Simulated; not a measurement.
# Al2W2O8, PBE: a self-consistent calculation at fixed positions

Program: an electronic-structure code (development build), plane waves with its own PAW datasets. The cell is strained, with displaced atoms. It was generated, and needn't be a real material.

## Input

Lengths are in Å, energies in eV and positions fractional. Keys for the starting density, mixing and convergence are left out.

```yaml
crystal:
  lattice:
    - [4.447182, 2.793734, -0.008448]
    - [4.461329, -2.816223, -0.00288]
    - [0.183906, 0.003979, -4.462719]
  atoms:
    - { symbol: Al, position: [0.261559, 0.252906, 0.527345] }
    - { symbol: Al, position: [0.74892, 0.73922, 0.490539] }
    - { symbol: W, position: [0.773168, 0.224504, 0.006711] }
    - { symbol: W, position: [0.239563, 0.767647, 0.005432] }
    - { symbol: O, position: [0.395042, 0.904139, 0.690663] }
    - { symbol: O, position: [0.091523, 0.607738, 0.303648] }
    - { symbol: O, position: [0.594009, 0.088657, 0.300494] }
    - { symbol: O, position: [0.911311, 0.394402, 0.700412] }
    - { symbol: O, position: [0.119703, 0.121241, 0.2048] }
    - { symbol: O, position: [0.883241, 0.893034, 0.785287] }
    - { symbol: O, position: [0.406244, 0.404597, 0.811528] }
    - { symbol: O, position: [0.600514, 0.595235, 0.199793] }
kpoints:
  mp_grid: { grid: [4, 4, 4], shift: [0.0, 0.0, 0.5] }
magnetization:
  spin_polarized: false
scf:
  occupations: { method: fermi_dirac }
  lower_state_search: "off"
hamiltonian:
  pseudopotentials: { kind: paw }
  xc: pbe
basis:
  ecutwfc: 420
```

## Result

- Free energy: -26392.6483 eV per cell, -2199.3874 eV per atom (its zero depends on the PAW datasets)
- Energy extrapolated to zero smearing: -26392.6461 eV per cell
- Valence electrons: 82
- k-points at the start of the run: 32
- Spin: not polarised

Electrons near each atom are the smooth valence density's integral over a sphere (radii in Å: Al 1.40, W 1.40, O 0.95). The spheres may overlap, only waves up to 11 Å⁻¹ are summed, and the values aren't ionic charges.

| Atom | Electrons |
|---|---|
| Al 1 | 4.29 |
| Al 2 | 4.33 |
| W 3 | 13.80 |
| W 4 | 13.77 |
| O 5 | 5.95 |
| O 6 | 5.93 |
| O 7 | 5.93 |
| O 8 | 5.94 |
| O 9 | 5.91 |
| O 10 | 5.90 |
| O 11 | 5.91 |
| O 12 | 5.91 |

Long-wave Fourier components of the smooth valence density, as its integral over the cell times exp(-iG·r), in electrons:

| h k l | d, Å | Re | Im |
|---|---|---|---|
| 0 1 0 | 4.757 | 2.47 | -0.03 |
| 1 0 0 | 4.735 | 1.57 | -0.36 |
| 0 0 1 | 4.463 | 16.6 | -0.71 |
| 1 1 0 | 4.450 | 14.9 | -0.58 |
| 0 1 1 | 3.289 | 0.83 | -0.61 |
| 1 0 1 | 3.288 | 0.41 | 0.25 |
| 0 1 -1 | 3.221 | 1.17 | -0.73 |
| 1 1 1 | 3.220 | 19.5 | 0.24 |
| 1 0 -1 | 3.209 | 1.34 | -0.45 |
| 1 1 -1 | 3.086 | 19.8 | -0.41 |
| 1 -1 0 | 2.805 | -12.2 | 0.82 |
| 1 2 0 | 2.628 | -1.53 | 0.66 |
| 2 1 0 | 2.617 | -1.96 | -0.07 |
| 0 2 0 | 2.378 | -1.87 | -0.48 |

This state isn't known to be the ground state.
